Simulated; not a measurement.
# Ge2Rh2Ce2, r2SCAN: a self-consistent calculation at fixed positions

Program: an electronic-structure code (development build), plane waves with its own PAW datasets. The cell is a known structure type with other elements put in, then strained and with its atoms displaced. It was generated, and needn't be a real material.

## Input

Lengths are in Å, energies in eV and positions fractional. Keys for the starting density, mixing and convergence are left out.

```yaml
crystal:
  lattice:
    - [0.061645, 4.174217, -0.033554]
    - [4.135196, 0.061645, -0.129192]
    - [2.329066, 2.177834, -7.54]
  atoms:
    - { symbol: Ge, position: [0.019435, 0.98349, 0.004173] }
    - { symbol: Ge, position: [0.668902, 0.250439, 0.509058] }
    - { symbol: Rh, position: [0.171852, 0.227866, 0.659453] }
    - { symbol: Rh, position: [0.914107, 0.441026, 0.176244] }
    - { symbol: Ce, position: [0.585659, 0.541144, 0.837902] }
    - { symbol: Ce, position: [0.400386, 0.835841, 0.340218] }
kpoints:
  mp_grid: { grid: [5, 5, 3], shift: [0.5, 0.0, 0.5] }
magnetization:
  spin_polarized: false
scf:
  occupations: { method: fermi_dirac }
  lower_state_search: standard
hamiltonian:
  pseudopotentials: { kind: paw }
  xc: r2scan
basis:
  ecutwfc: 500
```

## Result

- Free energy: -34619.3784 eV per cell, -5769.8964 eV per atom (its zero depends on the PAW datasets)
- Energy extrapolated to zero smearing: -34619.2216 eV per cell
- Valence electrons: 86
- k-points at the start of the run: 38
- Spin: not polarised

Electrons near each atom are the smooth valence density's integral over a sphere (radii in Å: Ge 1.40, Rh 1.40, Ce 1.40). The spheres may overlap, only waves up to 11 Å⁻¹ are summed, and the values aren't ionic charges.

| Atom | Electrons |
|---|---|
| Ge 1 | 13.36 |
| Ge 2 | 13.69 |
| Rh 3 | 16.66 |
| Rh 4 | 16.52 |
| Ce 5 | 9.28 |
| Ce 6 | 9.33 |

Long-wave Fourier components of the smooth valence density, as its integral over the cell times exp(-iG·r), in electrons:

| h k l | d, Å | Re | Im |
|---|---|---|---|
| 0 0 1 | 7.447 | -1.56 | -0.35 |
| 0 1 1 | 4.043 | 10.3 | 18.7 |
| 1 0 1 | 4.033 | 27.2 | -3.72 |
| 1 0 0 | 4.003 | 11.7 | 3.14 |
| 0 1 0 | 3.916 | -2.26 | -20.1 |
| 0 0 2 | 3.724 | 3.46 | -12.1 |
| 0 1 2 | 3.275 | -2.97 | 0.31 |
| 1 0 2 | 3.218 | -2.45 | -12.0 |
| 1 0 -1 | 3.171 | 7.79 | 5.83 |
| 0 1 -1 | 3.082 | -7.92 | 9.13 |
| 1 1 1 | 2.978 | 0.80 | -3.45 |
| 1 -1 0 | 2.893 | 0.68 | -4.46 |
| 1 1 2 | 2.819 | 18.1 | 28.5 |
| 1 -1 -1 | 2.727 | 13.3 | -23.3 |

This state isn't known to be the ground state.
